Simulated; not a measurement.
# Co2Si2Lu, a composed functional: a self-consistent calculation at fixed positions

Program: an electronic-structure code (development build), plane waves with its own PAW datasets. The cell is a known structure type with other elements put in, at an estimated volume. It was generated, and needn't be a real material.

## Input

Lengths are in Å, energies in eV and positions fractional. Keys for the starting density, mixing and convergence are left out.

```yaml
crystal:
  lattice:
    - [0.0, 3.998733, 0.0]
    - [3.998733, 0.0, 0.0]
    - [1.999367, 1.999367, -4.816278]
  atoms:
    - { symbol: Co, position: [0.75, 0.25, 0.5], spin: 2.1 }
    - { symbol: Co, position: [0.25, 0.75, 0.5], spin: -2.1 }
    - { symbol: Si, position: [0.375, 0.375, 0.25] }
    - { symbol: Si, position: [0.625, 0.625, 0.75] }
    - { symbol: Lu, position: [0.0, 0.0, 0.0] }
  symmetry: { detect: false, time_reversal: true }
kpoints:
  mp_grid: { grid: [3, 3, 2], shift: [0, 0, 0] }
magnetization:
  spin_polarized: true
scf:
  occupations: { method: fermi_dirac }
hamiltonian:
  pseudopotentials: { kind: paw }
  xc: { exchange: pbe, correlation: pbe, exx: { coeff: 0.081 } }
basis:
  ecutwfc: 420
```

## Result

The hybrid ran on the mesh above. Its free energy and density were then corrected to a 5×5×4 mesh, by adding the change that a PBE run showed between the two meshes.

- Free energy: -26258.1111 eV per cell, -5251.6222 eV per atom (its zero depends on the PAW datasets)
- Valence electrons: 67
- k-points at the start of the run: 10
- Spin: collinear
- Total spin moment of the cell: about -0.3 μB

Electrons near each atom are the smooth valence density's integral over a sphere (radii in Å: Co 1.39, Si 1.40, Lu 1.40). The spheres may overlap, only waves up to 11 Å⁻¹ are summed, and the values aren't ionic charges. The spin moments are the program's own, from other spheres that don't overlap.

| Atom | Electrons | Spin moment, μB |
|---|---|---|
| Co 1 | 16.91 | -0.24 |
| Co 2 | 16.91 | -0.24 |
| Si 3 | 3.71 | 0.01 |
| Si 4 | 3.71 | 0.01 |
| Lu 5 | 22.81 | 0.02 |

Long-wave Fourier components of the smooth valence density, as its integral over the cell times exp(-iG·r), in electrons:

| h k l | d, Å | Re | Im |
|---|---|---|---|
| 0 0 1 | 4.816 | -8.98 | 0.00 |
| 0 1 1 | 3.693 | 16.6 | 0.00 |
| 1 0 1 | 3.693 | 16.6 | 0.00 |
| 0 1 0 | 3.693 | 16.6 | 0.00 |
| 1 0 0 | 3.693 | 16.6 | 0.00 |
| 1 -1 0 | 2.828 | -6.21 | 0.00 |
| 1 1 1 | 2.828 | -6.19 | 0.00 |
| 0 1 2 | 2.504 | 16.0 | 0.00 |
| 1 0 2 | 2.504 | 16.0 | 0.00 |
| 0 1 -1 | 2.504 | 16.0 | 0.00 |
| 1 0 -1 | 2.504 | 16.0 | 0.00 |
| 1 1 2 | 2.438 | 37.2 | 0.00 |
| 1 -1 1 | 2.438 | 37.2 | 0.00 |
| 1 -1 -1 | 2.438 | 37.2 | 0.00 |

This state isn't known to be the ground state.
